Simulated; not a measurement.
# Ru3Fe3Ag4Y4, a composed functional: a self-consistent calculation at fixed positions

Program: an electronic-structure code (development build), plane waves with its own PAW datasets. The cell is a stack of two films. It was generated, and needn't be a real material.

## Input

Lengths are in Å, energies in eV and positions fractional. Keys for the starting density, mixing and convergence are left out.

```yaml
crystal:
  lattice:
    - [3.338009, -0.061012, -0.0426]
    - [-0.061012, 3.303333, 0.046715]
    - [-0.324674, 0.356034, 24.446401]
  atoms:
    - { symbol: Ru, position: [0.422193, 0.891992, 0.064345] }
    - { symbol: Ru, position: [0.454854, 0.895485, 0.170676] }
    - { symbol: Ru, position: [0.411446, 0.867741, 0.269122] }
    - { symbol: Fe, position: [0.91043, 0.361588, 0.022331] }
    - { symbol: Fe, position: [0.985877, 0.365596, 0.124603] }
    - { symbol: Fe, position: [0.961357, 0.397955, 0.222665] }
    - { symbol: Ag, position: [0.678585, 0.462607, 0.34874] }
    - { symbol: Ag, position: [0.636637, 0.511444, 0.518695] }
    - { symbol: Ag, position: [0.74137, 0.495621, 0.682526] }
    - { symbol: Ag, position: [0.711018, 0.475607, 0.864547] }
    - { symbol: "Y", position: [0.1043, 0.008498, 0.425412] }
    - { symbol: "Y", position: [0.152138, 0.978552, 0.593742] }
    - { symbol: "Y", position: [0.189847, 0.965712, 0.774079] }
    - { symbol: "Y", position: [0.249994, 0.941133, 0.945124] }
kpoints:
  mp_grid: { grid: [5, 5, 1], shift: [0.5, 0.0, 0.0] }
magnetization:
  spin_polarized: false
scf:
  occupations: { method: fermi_dirac, width: 0.0625 }
  lower_state_search: "off"
hamiltonian:
  pseudopotentials: { kind: paw }
  xc: { exchange: slater, correlation: lda }
basis:
  ecutwfc: 420
```

## Result

- Free energy: -75345.4256 eV per cell, -5381.8161 eV per atom (its zero depends on the PAW datasets)
- Energy extrapolated to zero smearing: -75345.2598 eV per cell
- Valence electrons: 216
- k-points at the start of the run: 13
- Spin: not polarised

Electrons near each atom are the smooth valence density's integral over a sphere (radii in Å: Ru 1.40, Fe 1.40, Ag 1.40, Y 1.40). The spheres may overlap, only waves up to 11 Å⁻¹ are summed, and the values aren't ionic charges.

| Atom | Electrons |
|---|---|
| Ru 1 | 15.13 |
| Ru 2 | 15.28 |
| Ru 3 | 15.13 |
| Fe 4 | 15.85 |
| Fe 5 | 15.88 |
| Fe 6 | 15.88 |
| Ag 7 | 18.24 |
| Ag 8 | 18.17 |
| Ag 9 | 18.08 |
| Ag 10 | 18.13 |
| Y 11 | 8.93 |
| Y 12 | 8.94 |
| Y 13 | 8.87 |
| Y 14 | 9.03 |

Long-wave Fourier components of the smooth valence density, as its integral over the cell times exp(-iG·r), in electrons:

| h k l | d, Å | Re | Im |
|---|---|---|---|
| 0 0 1 | 24.433 | 18.1 | -31.3 |
| 0 0 2 | 12.217 | -6.78 | -19.6 |
| 0 0 3 | 8.144 | -5.03 | 2.59 |
| 0 0 4 | 6.108 | -1.67 | -6.18 |
| 0 0 5 | 4.887 | -11.2 | -8.81 |
| 0 0 6 | 4.072 | 17.1 | -33.5 |
| 0 0 7 | 3.490 | -1.83 | 8.19 |
| 1 0 0 | 3.336 | -2.81 | 26.6 |
| 1 0 -1 | 3.316 | 22.9 | -13.4 |
| 0 1 0 | 3.301 | -32.9 | -5.65 |
| 1 0 1 | 3.294 | 1.58 | -8.76 |
| 0 1 1 | 3.283 | 7.09 | -13.6 |
| 0 1 -1 | 3.259 | 11.5 | -0.77 |
| 1 0 -2 | 3.239 | 11.6 | 9.84 |

This state isn't known to be the ground state.
